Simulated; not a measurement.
# Si4Ir4Sr3, PBE: a self-consistent calculation at fixed positions

Program: an electronic-structure code (development build), plane waves with its own PAW datasets. The cell is a known structure type with other elements put in, then strained and with its atoms displaced. It was generated, and needn't be a real material.

## Input

Lengths are in Å, energies in eV and positions fractional. Keys for the starting density, mixing and convergence are left out.

```yaml
crystal:
  lattice:
    - [-3.84013, 3.819554, 3.828005]
    - [3.824287, -3.779156, 3.771764]
    - [3.846326, 3.785351, -3.787607]
  atoms:
    - { symbol: Si, position: [0.638963, 0.665985, 0.680618] }
    - { symbol: Si, position: [0.319559, 0.995739, 0.920089] }
    - { symbol: Si, position: [0.050735, 0.023812, 0.415449] }
    - { symbol: Si, position: [0.013109, 0.380239, 0.047099] }
    - { symbol: Ir, position: [0.27573, 0.30353, 0.279299] }
    - { symbol: Ir, position: [0.668284, 0.931967, 0.952698] }
    - { symbol: Ir, position: [0.989647, 0.011209, 0.733907] }
    - { symbol: Ir, position: [0.012719, 0.703454, 0.96425] }
    - { symbol: Sr, position: [0.05609, 0.528225, 0.519431] }
    - { symbol: Sr, position: [0.471257, 0.966257, 0.479738] }
    - { symbol: Sr, position: [0.480088, 0.488879, 0.999967] }
kpoints:
  mp_grid: { grid: [4, 4, 4], shift: [0.0, 0.0, 0.0] }
magnetization:
  spin_polarized: false
scf:
  occupations: { method: fermi_dirac }
  lower_state_search: "off"
hamiltonian:
  pseudopotentials: { kind: paw }
  xc: pbe
basis:
  ecutwfc: 420
```

## Result

- Free energy: -60920.5039 eV per cell, -5538.2276 eV per atom (its zero depends on the PAW datasets)
- Energy extrapolated to zero smearing: -60920.4230 eV per cell
- Valence electrons: 114
- k-points at the start of the run: 36
- Spin: not polarised

Electrons near each atom are the smooth valence density's integral over a sphere (radii in Å: Si 1.40, Ir 1.40, Sr 1.40). The spheres may overlap, only waves up to 11 Å⁻¹ are summed, and the values aren't ionic charges.

| Atom | Electrons |
|---|---|
| Si 1 | 4.71 |
| Si 2 | 3.99 |
| Si 3 | 3.47 |
| Si 4 | 3.89 |
| Ir 5 | 16.16 |
| Ir 6 | 16.34 |
| Ir 7 | 16.36 |
| Ir 8 | 16.09 |
| Sr 9 | 8.25 |
| Sr 10 | 8.16 |
| Sr 11 | 8.21 |

Long-wave Fourier components of the smooth valence density, as its integral over the cell times exp(-iG·r), in electrons:

| h k l | d, Å | Re | Im |
|---|---|---|---|
| 1 0 -1 | 5.410 | 18.4 | -1.43 |
| 0 0 1 | 5.405 | 17.7 | 9.20 |
| 1 0 0 | 5.404 | 13.8 | -8.29 |
| 1 -1 0 | 5.396 | 16.7 | 7.00 |
| 0 1 0 | 5.387 | 12.8 | 7.75 |
| 0 1 -1 | 5.347 | 19.1 | -3.28 |
| 1 -1 -1 | 3.835 | 4.50 | -0.49 |
| 1 -1 1 | 3.802 | 4.55 | -1.34 |
| 1 1 -1 | 3.800 | -0.21 | -1.21 |
| 2 -1 -1 | 3.130 | -11.4 | -18.9 |
| 0 1 1 | 3.125 | -13.5 | 26.8 |
| 1 0 -2 | 3.123 | -7.65 | 14.1 |
| 2 0 -1 | 3.122 | -3.95 | -25.7 |
| 2 -1 0 | 3.120 | -8.41 | -19.2 |

This state isn't known to be the ground state.
